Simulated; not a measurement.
# As2Mn2O6N, PBE +U: a self-consistent calculation at fixed positions

Program: an electronic-structure code (development build), plane waves with its own PAW datasets. The cell is a crystal's, with a point defect. It was generated, and needn't be a real material.

## Input

Lengths are in Å, energies in eV and positions fractional. Keys for the starting density, mixing and convergence are left out.

```yaml
crystal:
  lattice:
    - [3.41622, 4.387759, 0.000111]
    - [3.436661, -4.403506, 0.004188]
    - [1.071092, -0.000288, -4.74738]
  atoms:
    - { symbol: As, position: [0.765461, 0.746998, 0.426832] }
    - { symbol: As, position: [0.227323, 0.232174, 0.606354] }
    - { symbol: Mn, position: [0.699337, 0.304174, 0.984764] }
    - { symbol: Mn, position: [0.311586, 0.69332, 0.019285] }
    - { symbol: O, position: [0.602481, 0.610965, 0.720717] }
    - { symbol: O, position: [0.402055, 0.405992, 0.278227] }
    - { symbol: O, position: [0.990626, 0.994914, 0.485199] }
    - { symbol: O, position: [0.594841, 0.922363, 0.205111] }
    - { symbol: "N", position: [0.061189, 0.375825, 0.766722] }
    - { symbol: O, position: [0.413367, 0.095522, 0.762276] }
    - { symbol: O, position: [0.925589, 0.605299, 0.233517] }
kpoints:
  mp_grid: { grid: [4, 4, 4], shift: [0.0, 0.5, 0.0] }
magnetization:
  spin_polarized: true
scf:
  occupations: { method: methfessel_paxton, width: 0.039 }
hamiltonian:
  pseudopotentials: { kind: paw }
  xc: pbe
  hubbard:
    projectors: all-electron-ortho-atomic
    sites: [{ species: Mn, l: d, u: 6.25, j: 0.74 }]
total_charge: 2
basis:
  ecutwfc: 420
```

## Result

- Free energy: -21303.3057 eV per cell, -1936.6642 eV per atom (its zero depends on the PAW datasets)
- Energy extrapolated to zero smearing: -21303.3058 eV per cell
- Valence electrons: 99
- k-points at the start of the run: 32
- Spin: collinear
- Total spin moment of the cell: about 7.0 μB

Electrons near each atom are the smooth valence density's integral over a sphere (radii in Å: As 1.40, Mn 1.40, O 0.95, N 1.02). The spheres may overlap, only waves up to 11 Å⁻¹ are summed, and the values aren't ionic charges. The spin moments are the program's own, from other spheres that don't overlap.

| Atom | Electrons | Spin moment, μB |
|---|---|---|
| As 1 | 16.83 | 0.01 |
| As 2 | 16.48 | 0.00 |
| Mn 3 | 13.77 | 3.96 |
| Mn 4 | 13.72 | 4.05 |
| O 5 | 5.88 | -0.06 |
| O 6 | 5.64 | -0.22 |
| O 7 | 5.76 | -0.15 |
| O 8 | 5.54 | -0.33 |
| N 9 | 4.98 | -0.64 |
| O 10 | 5.73 | -0.16 |
| O 11 | 5.76 | -0.14 |

Long-wave Fourier components of the smooth valence density, as its integral over the cell times exp(-iG·r), in electrons:

| h k l | d, Å | Re | Im |
|---|---|---|---|
| 0 1 0 | 5.334 | -8.91 | 0.40 |
| 1 0 0 | 5.310 | -9.44 | 1.91 |
| 0 0 1 | 4.748 | -0.13 | 0.43 |
| 1 -1 0 | 4.396 | 12.3 | -0.77 |
| 0 1 1 | 3.901 | 7.86 | 0.72 |
| 1 0 1 | 3.894 | -1.65 | -1.53 |
| 1 1 0 | 3.343 | -8.84 | -1.88 |
| 0 1 -1 | 3.274 | -28.1 | -2.82 |
| 1 0 -1 | 3.267 | -24.7 | 0.35 |
| 1 -1 1 | 3.227 | -39.1 | 4.32 |
| 1 -1 -1 | 3.224 | -41.7 | -0.31 |
| 1 1 1 | 3.069 | 42.1 | -1.26 |
| 1 -2 0 | 2.689 | 12.3 | -0.23 |
| 2 -1 0 | 2.679 | 16.5 | -2.18 |

This state isn't known to be the ground state.
